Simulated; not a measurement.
# ScV2O8K3, a composed functional: a self-consistent calculation at fixed positions

Program: an electronic-structure code (development build), plane waves with its own PAW datasets. The cell is strained, with displaced atoms. It was generated, and needn't be a real material.

## Input

Lengths are in Å, energies in eV and positions fractional. Keys for the starting density, mixing and convergence are left out.

```yaml
crystal:
  lattice:
    - [5.92502289, 0.01379847, 0.00450007]
    - [-2.95056161, 5.08375264, -0.02649196]
    - [0.00583577, -0.03630073, 7.68633798]
  atoms:
    - { symbol: Sc, position: [0.99883801, 0.00506118, 0.4966235] }
    - { symbol: V, position: [0.66567641, 0.32775509, 0.74603313] }
    - { symbol: V, position: [0.3242116, 0.66237575, 0.25202809] }
    - { symbol: O, position: [0.65212269, 0.3198042, 0.96404522] }
    - { symbol: O, position: [0.32197234, 0.66574723, 0.03402506] }
    - { symbol: O, position: [0.33094714, 0.16736548, 0.66269408] }
    - { symbol: O, position: [0.84023057, 0.16204029, 0.67112189] }
    - { symbol: O, position: [0.83030323, 0.65400851, 0.67418164] }
    - { symbol: O, position: [0.15877409, 0.32952027, 0.34154563] }
    - { symbol: O, position: [0.17248136, 0.84200996, 0.33388734] }
    - { symbol: O, position: [0.65645268, 0.82787847, 0.33848304] }
    - { symbol: K, position: [0.67008143, 0.33950662, 0.30946875] }
    - { symbol: K, position: [0.32126933, 0.66295811, 0.68712476] }
    - { symbol: K, position: [0.00253786, 0.00249124, 0.99524109] }
kpoints:
  mp_grid: { grid: [4, 4, 3], shift: [0.0, 0.0, 0.0] }
magnetization:
  spin_polarized: false
scf:
  occupations: { method: fermi_dirac }
  lower_state_search: "off"
hamiltonian:
  pseudopotentials: { kind: paw }
  xc: { exchange: r2scan, correlation: pbesol }
basis:
  ecutwfc: 500
```

## Result

- Free energy: -17199.6880 eV per cell, -1228.5491 eV per atom (its zero depends on the PAW datasets)
- Energy extrapolated to zero smearing: -17199.6880 eV per cell
- Valence electrons: 112
- k-points at the start of the run: 26
- Spin: not polarised

Electrons near each atom are the smooth valence density's integral over a sphere (radii in Å: Sc 1.40, V 1.40, O 0.95, K 1.40). The spheres may overlap, only waves up to 11 Å⁻¹ are summed, and the values aren't ionic charges.

| Atom | Electrons |
|---|---|
| Sc 1 | 9.80 |
| V 2 | 14.08 |
| V 3 | 13.93 |
| O 4 | 5.70 |
| O 5 | 5.69 |
| O 6 | 5.71 |
| O 7 | 5.72 |
| O 8 | 5.72 |
| O 9 | 5.72 |
| O 10 | 5.72 |
| O 11 | 5.70 |
| K 12 | 7.85 |
| K 13 | 7.85 |
| K 14 | 7.79 |

Long-wave Fourier components of the smooth valence density, as its integral over the cell times exp(-iG·r), in electrons:

| h k l | d, Å | Re | Im |
|---|---|---|---|
| 0 0 1 | 7.686 | -14.5 | 0.48 |
| 1 0 0 | 5.131 | -1.13 | -1.27 |
| 1 -1 0 | 5.111 | -3.12 | 0.04 |
| 0 1 0 | 5.090 | -1.99 | -1.23 |
| 1 0 -1 | 4.274 | 10.2 | 0.00 |
| 1 -1 1 | 4.268 | 9.35 | -0.73 |
| 0 1 -1 | 4.263 | -23.2 | 0.06 |
| 1 0 1 | 4.261 | -23.6 | 0.23 |
| 1 -1 -1 | 4.244 | -23.3 | -0.95 |
| 0 1 1 | 4.226 | 10.8 | 0.55 |
| 0 0 2 | 3.843 | -19.9 | 1.08 |
| 0 1 -2 | 3.081 | 15.5 | -1.35 |
| 1 0 -2 | 3.081 | 18.5 | -1.20 |
| 1 -1 2 | 3.080 | 19.3 | 1.83 |

This state isn't known to be the ground state.
